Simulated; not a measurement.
# Br4Cl2, a composed functional: a self-consistent calculation at fixed positions

Program: an electronic-structure code (development build), plane waves with its own PAW datasets. The cell is a known structure type with other elements put in, at an estimated volume. It was generated, and needn't be a real material.

## Input

Lengths are in Å, energies in eV and positions fractional. Keys for the starting density, mixing and convergence are left out.

```yaml
crystal:
  lattice:
    - [0.0, 0.0, 5.882962]
    - [5.873214, 0.0, 0.0]
    - [2.936607, 5.51546, -2.941481]
  atoms:
    - { symbol: Br, position: [0.11811, 0.1032, 0.23622] }
    - { symbol: Br, position: [0.88189, 0.8968, 0.76378] }
    - { symbol: Br, position: [0.38189, 0.33942, 0.76378] }
    - { symbol: Br, position: [0.61811, 0.66058, 0.23622] }
    - { symbol: Cl, position: [0.25, 0.0, 0.0] }
    - { symbol: Cl, position: [0.75, 0.0, 0.0] }
kpoints:
  mp_grid: { grid: [4, 4, 3], shift: [0.5, 0.0, 0.5] }
magnetization:
  spin_polarized: false
scf:
  occupations: { method: fermi_dirac }
  lower_state_search: "off"
hamiltonian:
  pseudopotentials: { kind: paw }
  xc:
    exchange: { pbe: { weight: 1.0, kappa: 0.738, mu: 0.1452 } }
    correlation: { pbe: { weight: 1.0, beta: 0.0448 } }
basis:
  ecutwfc: 420
```

## Result

- Free energy: -13119.3077 eV per cell, -2186.5513 eV per atom (its zero depends on the PAW datasets)
- Energy extrapolated to zero smearing: -13119.1687 eV per cell
- Valence electrons: 42
- k-points at the start of the run: 24
- Spin: not polarised

Electrons near each atom are the smooth valence density's integral over a sphere (radii in Å: Br 1.40, Cl 1.28). The spheres may overlap, only waves up to 11 Å⁻¹ are summed, and the values aren't ionic charges.

| Atom | Electrons |
|---|---|
| Br 1 | 6.04 |
| Br 2 | 6.04 |
| Br 3 | 6.04 |
| Br 4 | 6.04 |
| Cl 5 | 6.35 |
| Cl 6 | 6.35 |

Long-wave Fourier components of the smooth valence density, as its integral over the cell times exp(-iG·r), in electrons:

| h k l | d, Å | Re | Im |
|---|---|---|---|
| 0 0 1 | 5.516 | 13.0 | 0.00 |
| 0 1 0 | 5.184 | 13.5 | 0.00 |
| 0 1 1 | 5.184 | 13.5 | 0.00 |
| 1 1 1 | 3.319 | -12.9 | 0.00 |
| 1 1 -1 | 3.319 | 12.9 | 0.00 |
| 1 -1 0 | 3.319 | 12.9 | 0.00 |
| 1 -1 -2 | 3.319 | -12.9 | 0.00 |
| 0 1 2 | 3.117 | 5.65 | 0.00 |
| 0 1 -1 | 3.117 | 5.65 | 0.00 |
| 2 0 -1 | 2.942 | 4.23 | 0.00 |
| 0 2 1 | 2.937 | -3.32 | 0.00 |
| 0 0 2 | 2.758 | -3.17 | 0.00 |
| 2 0 0 | 2.595 | -4.63 | 0.00 |
| 2 0 -2 | 2.595 | -4.63 | 0.00 |

This state isn't known to be the ground state.
